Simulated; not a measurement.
# Ni4As4Se4, PBE: a self-consistent calculation at fixed positions

Program: an electronic-structure code (development build), plane waves with its own PAW datasets. The cell is a known structure type with other elements put in, at an estimated volume. It was generated, and needn't be a real material.

## Input

Lengths are in Å, energies in eV and positions fractional. Keys for the starting density, mixing and convergence are left out.

```yaml
crystal:
  lattice:
    - [5.84568, 0.0, 0.0]
    - [0.0, 5.84568, 0.0]
    - [0.0, 0.0, 5.84568]
  atoms:
    - { symbol: Ni, position: [0.0, 0.0, 0.0] }
    - { symbol: Ni, position: [0.5, 0.0, 0.5] }
    - { symbol: Ni, position: [0.5, 0.5, 0.0] }
    - { symbol: Ni, position: [0.0, 0.5, 0.5] }
    - { symbol: As, position: [0.6118, 0.6118, 0.6118] }
    - { symbol: As, position: [0.8882, 0.3882, 0.1118] }
    - { symbol: As, position: [0.1118, 0.8882, 0.3882] }
    - { symbol: As, position: [0.3882, 0.1118, 0.8882] }
    - { symbol: Se, position: [0.3882, 0.3882, 0.3882] }
    - { symbol: Se, position: [0.1118, 0.6118, 0.8882] }
    - { symbol: Se, position: [0.8882, 0.1118, 0.6118] }
    - { symbol: Se, position: [0.6118, 0.8882, 0.1118] }
kpoints:
  mp_grid: { grid: [3, 3, 3], shift: [0.0, 0.0, 0.0] }
magnetization:
  spin_polarized: false
scf:
  occupations: { method: cold, width: 0.0139 }
  lower_state_search: "off"
hamiltonian:
  pseudopotentials: { kind: paw }
  xc: pbe
basis:
  ecutwfc: 420
```

## Result

- Free energy: -64662.2594 eV per cell, -5388.5216 eV per atom (its zero depends on the PAW datasets)
- Energy extrapolated to zero smearing: -64662.2591 eV per cell
- Valence electrons: 196
- k-points at the start of the run: 4
- Spin: not polarised

Electrons near each atom are the smooth valence density's integral over a sphere (radii in Å: Ni 1.38, As 1.40, Se 1.40). The spheres may overlap, only waves up to 11 Å⁻¹ are summed, and the values aren't ionic charges.

| Atom | Electrons |
|---|---|
| Ni 1 | 17.85 |
| Ni 2 | 17.85 |
| Ni 3 | 17.85 |
| Ni 4 | 17.85 |
| As 5 | 14.16 |
| As 6 | 14.16 |
| As 7 | 14.16 |
| As 8 | 14.16 |
| Se 9 | 15.20 |
| Se 10 | 15.20 |
| Se 11 | 15.20 |
| Se 12 | 15.20 |

Long-wave Fourier components of the smooth valence density, as its integral over the cell times exp(-iG·r), in electrons:

| h k l | d, Å | Re | Im |
|---|---|---|---|
| 0 1 1 | 4.133 | 0.00 | 1.77 |
| 0 1 -1 | 4.133 | 0.00 | 1.77 |
| 1 0 1 | 4.133 | 0.00 | 1.77 |
| 1 0 -1 | 4.133 | 0.00 | -1.77 |
| 1 1 0 | 4.133 | 0.00 | 1.77 |
| 1 -1 0 | 4.133 | 0.00 | 1.77 |
| 1 1 1 | 3.375 | 17.6 | 0.94 |
| 1 1 -1 | 3.375 | 17.6 | -0.94 |
| 1 -1 1 | 3.375 | 17.6 | -0.94 |
| 1 -1 -1 | 3.375 | 17.6 | 0.94 |
| 0 0 2 | 2.923 | 67.3 | 0.00 |
| 0 2 0 | 2.923 | 67.3 | 0.00 |
| 2 0 0 | 2.923 | 67.3 | 0.00 |
| 0 1 2 | 2.614 | 0.00 | -2.44 |

This state isn't known to be the ground state.
